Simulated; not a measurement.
# Ti2O10Fe4, r2SCAN: a self-consistent calculation at fixed positions

Program: an electronic-structure code (development build), plane waves with its own PAW datasets. The cell matches entry 1535860 of the Crystallography Open Database, at 1.023 times its volume per atom.

## Input

Lengths are in Å, energies in eV and positions fractional. Keys for the starting density, mixing and convergence are left out.

```yaml
crystal:
  lattice:
    - [5.08874886, 2.53757331, 0.0]
    - [5.08874886, -2.53757331, 0.0]
    - [2.5247066, 0.0, -6.61154474]
  atoms:
    - { symbol: Ti, position: [0.0, 0.0, 0.0] }
    - { symbol: Ti, position: [0.0, 0.0, 0.5] }
    - { symbol: O, position: [0.2016, 0.7984, 0.25] }
    - { symbol: O, position: [0.7984, 0.2016, 0.75] }
    - { symbol: Fe, position: [0.3652, 0.365, 0.7273] }
    - { symbol: Fe, position: [0.635, 0.6348, 0.7727] }
    - { symbol: Fe, position: [0.6348, 0.635, 0.2727] }
    - { symbol: Fe, position: [0.365, 0.3652, 0.2273] }
    - { symbol: O, position: [0.5746, 0.2572, 0.4456] }
    - { symbol: O, position: [0.7428, 0.4254, 0.0544] }
    - { symbol: O, position: [0.4254, 0.7428, 0.5544] }
    - { symbol: O, position: [0.2572, 0.5746, 0.9456] }
    - { symbol: O, position: [0.3457, 0.0323, 0.8417] }
    - { symbol: O, position: [0.9677, 0.6543, 0.6583] }
    - { symbol: O, position: [0.6543, 0.9677, 0.1583] }
    - { symbol: O, position: [0.0323, 0.3457, 0.3417] }
kpoints:
  mp_grid: { grid: [4, 4, 3], shift: [0.0, 0.0, 0.5] }
magnetization:
  spin_polarized: false
scf:
  occupations: { method: fermi_dirac, width: 0.0548 }
  lower_state_search: "off"
hamiltonian:
  pseudopotentials: { kind: paw }
  xc: r2scan
basis:
  ecutwfc: 500
```

## Result

- Free energy: -28640.5840 eV per cell, -1790.0365 eV per atom (its zero depends on the PAW datasets)
- Energy extrapolated to zero smearing: -28640.4969 eV per cell
- Valence electrons: 148
- k-points at the start of the run: 17
- Spin: not polarised

Electrons near each atom are the smooth valence density's integral over a sphere (radii in Å: Ti 1.40, O 0.95, Fe 1.40). The spheres may overlap, only waves up to 11 Å⁻¹ are summed, and the values aren't ionic charges.

| Atom | Electrons |
|---|---|
| Ti 1 | 11.38 |
| Ti 2 | 11.38 |
| O 3 | 5.72 |
| O 4 | 5.72 |
| Fe 5 | 16.14 |
| Fe 6 | 16.14 |
| Fe 7 | 16.14 |
| Fe 8 | 16.14 |
| O 9 | 5.68 |
| O 10 | 5.68 |
| O 11 | 5.68 |
| O 12 | 5.68 |
| O 13 | 5.69 |
| O 14 | 5.69 |
| O 15 | 5.69 |
| O 16 | 5.69 |

Long-wave Fourier components of the smooth valence density, as its integral over the cell times exp(-iG·r), in electrons:

| h k l | d, Å | Re | Im |
|---|---|---|---|
| 1 1 0 | 4.754 | 17.5 | 0.00 |
| 0 1 0 | 4.477 | -19.6 | 0.00 |
| 1 0 0 | 4.477 | -19.6 | 0.00 |
| 0 1 1 | 4.035 | -0.03 | 0.00 |
| 1 0 1 | 4.035 | 0.03 | 0.00 |
| 0 1 -1 | 3.448 | 0.92 | 0.00 |
| 1 0 -1 | 3.448 | -0.92 | 0.00 |
| 1 1 2 | 3.327 | 39.0 | 0.00 |
| 0 0 2 | 3.306 | -32.7 | 0.00 |
| 1 0 2 | 2.903 | 33.3 | 0.00 |
| 0 1 2 | 2.903 | 33.3 | 0.00 |
| 1 2 1 | 2.804 | 2.50 | 0.00 |
| 2 1 1 | 2.804 | -2.50 | 0.00 |
| 1 2 0 | 2.688 | 42.1 | 0.00 |

This state isn't known to be the ground state.
